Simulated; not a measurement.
# HoAu2, PBE: a self-consistent calculation at fixed positions

Program: an electronic-structure code (development build), plane waves with its own PAW datasets. The cell is a known structure type with other elements put in, then strained and with its atoms displaced. It was generated, and needn't be a real material.

## Input

Lengths are in Å, energies in eV and positions fractional. Keys for the starting density, mixing and convergence are left out.

```yaml
crystal:
  lattice:
    - [-0.014373, 3.554705, 0.013525]
    - [3.597473, -0.014373, 0.007585]
    - [1.782261, 1.753602, -4.439885]
  atoms:
    - { symbol: Ho, position: [0.013524, 0.014281, 0.009203] }
    - { symbol: Au, position: [0.291598, 0.329561, 0.374699] }
    - { symbol: Au, position: [0.643758, 0.72154, 0.641534] }
kpoints:
  mp_grid: { grid: [5, 5, 4], shift: [0.5, 0.0, 0.0] }
magnetization:
  spin_polarized: false
scf:
  occupations: { method: fermi_dirac }
  lower_state_search: "off"
hamiltonian:
  pseudopotentials: { kind: paw }
  xc: pbe
basis:
  ecutwfc: 420
```

## Result

- Free energy: -37617.3417 eV per cell, -12539.1139 eV per atom (its zero depends on the PAW datasets)
- Energy extrapolated to zero smearing: -37616.9878 eV per cell
- Valence electrons: 59
- k-points at the start of the run: 51
- Spin: not polarised

Electrons near each atom are the smooth valence density's integral over a sphere (radii in Å: Ho 1.40, Au 1.40). The spheres may overlap, only waves up to 11 Å⁻¹ are summed, and the values aren't ionic charges.

| Atom | Electrons |
|---|---|
| Ho 1 | 19.12 |
| Au 2 | 18.02 |
| Au 3 | 18.02 |

Long-wave Fourier components of the smooth valence density, as its integral over the cell times exp(-iG·r), in electrons:

| h k l | d, Å | Re | Im |
|---|---|---|---|
| 0 0 1 | 4.450 | -3.42 | 0.06 |
| 0 1 0 | 3.340 | 6.07 | 0.06 |
| 0 1 1 | 3.330 | 2.41 | 0.44 |
| 1 0 0 | 3.310 | 3.26 | -3.54 |
| 1 0 1 | 3.292 | 5.13 | -3.47 |
| 1 -1 0 | 2.539 | 30.3 | 7.03 |
| 1 1 1 | 2.518 | 31.1 | -2.90 |
| 0 1 -1 | 2.294 | 26.8 | -2.10 |
| 1 0 -1 | 2.286 | 26.9 | 3.89 |
| 0 1 2 | 2.284 | 26.8 | -6.56 |
| 1 0 2 | 2.269 | 26.5 | -0.53 |
| 0 0 2 | 2.225 | 8.62 | -1.03 |
| 1 -1 -1 | 2.207 | 1.96 | -3.11 |
| 1 -1 1 | 2.203 | -1.26 | -4.37 |

This state isn't known to be the ground state.
